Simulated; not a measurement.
# Li2Ba4Ru2O12, PBE: a self-consistent calculation at fixed positions

Program: an electronic-structure code (development build), plane waves with its own PAW datasets. The cell is a slab in vacuum. It was generated, and needn't be a real material.

## Input

Lengths are in Å, energies in eV and positions fractional. Keys for the starting density, mixing and convergence are left out.

```yaml
crystal:
  lattice:
    - [5.811013, 0.0, 0.0]
    - [-2.896384, 5.031237, 0.0]
    - [0.0, 0.0, 23.54546926]
  atoms:
    - { symbol: Li, position: [0.488341, 0.533438, 0.32512078] }
    - { symbol: Li, position: [0.115635, 0.889318, 0.53504778] }
    - { symbol: Ba, position: [0.447412, 0.56781, 0.47667648] }
    - { symbol: Ba, position: [0.135644, 0.902896, 0.67487922] }
    - { symbol: Ba, position: [0.082632, 0.878841, 0.39117191] }
    - { symbol: Ba, position: [0.829428, 0.229423, 0.57858137] }
    - { symbol: Ru, position: [0.83703, 0.209797, 0.42729526] }
    - { symbol: Ru, position: [0.445989, 0.526744, 0.62852683] }
    - { symbol: O, position: [0.090179, 0.341002, 0.36873509] }
    - { symbol: O, position: [0.802596, 0.723387, 0.57922397] }
    - { symbol: O, position: [0.944241, 0.508698, 0.46703282] }
    - { symbol: O, position: [0.612341, 0.857554, 0.66595261] }
    - { symbol: O, position: [0.502538, 0.083323, 0.48662419] }
    - { symbol: O, position: [0.116095, 0.332098, 0.67194052] }
    - { symbol: O, position: [0.628186, 0.909761, 0.37530995] }
    - { symbol: O, position: [0.285591, 0.240308, 0.5872102] }
    - { symbol: O, position: [0.944108, 0.043062, 0.47284049] }
    - { symbol: O, position: [0.598656, 0.348144, 0.67144446] }
    - { symbol: O, position: [0.586052, 0.308809, 0.38235109] }
    - { symbol: O, position: [0.272179, 0.720605, 0.58810043] }
kpoints:
  mp_grid: { grid: [4, 4, 1], shift: [0.0, 0.5, 0.0] }
magnetization:
  spin_polarized: false
scf:
  occupations: { method: fermi_dirac }
hamiltonian:
  pseudopotentials: { kind: paw }
  xc: pbe
basis:
  ecutwfc: 420
efield:
  axis: 3
  dipole_correction: true
```

## Result

- Free energy: -42775.9937 eV per cell, -2138.7997 eV per atom (its zero depends on the PAW datasets)
- Energy extrapolated to zero smearing: -42775.7803 eV per cell
- Valence electrons: 150
- k-points at the start of the run: 8
- Spin: not polarised

Electrons near each atom are the smooth valence density's integral over a sphere (radii in Å: Li 1.40, Ba 1.40, Ru 1.40, O 0.95). The spheres may overlap, only waves up to 11 Å⁻¹ are summed, and the values aren't ionic charges.

| Atom | Electrons |
|---|---|
| Li 1 | 2.54 |
| Li 2 | 3.31 |
| Ba 3 | 7.36 |
| Ba 4 | 7.39 |
| Ba 5 | 7.45 |
| Ba 6 | 7.42 |
| Ru 7 | 16.38 |
| Ru 8 | 16.11 |
| O 9 | 5.60 |
| O 10 | 5.57 |
| O 11 | 5.70 |
| O 12 | 5.56 |
| O 13 | 5.52 |
| O 14 | 5.57 |
| O 15 | 5.56 |
| O 16 | 5.76 |
| O 17 | 5.77 |
| O 18 | 5.54 |
| O 19 | 5.54 |
| O 20 | 5.58 |

Long-wave Fourier components of the smooth valence density, as its integral over the cell times exp(-iG·r), in electrons:

| h k l | d, Å | Re | Im |
|---|---|---|---|
| 0 0 1 | 23.546 | -114 | 17.7 |
| 0 0 2 | 11.773 | 36.1 | -13.0 |
| 0 0 3 | 7.848 | 27.2 | -10.4 |
| 0 0 4 | 5.886 | -41.8 | 27.9 |
| 1 0 0 | 5.036 | -3.08 | 5.91 |
| 0 1 0 | 5.031 | -4.69 | -14.4 |
| 1 -1 0 | 5.028 | 5.27 | 16.1 |
| 1 0 1 | 4.925 | 10.8 | -16.9 |
| 1 0 -1 | 4.925 | -11.4 | 2.47 |
| 0 1 1 | 4.920 | -5.19 | 3.81 |
| 0 1 -1 | 4.920 | 9.43 | 20.2 |
| 1 -1 1 | 4.917 | 0.97 | -0.84 |
| 1 -1 -1 | 4.917 | -2.54 | -24.8 |
| 0 0 5 | 4.709 | 20.4 | -23.5 |

This state isn't known to be the ground state.
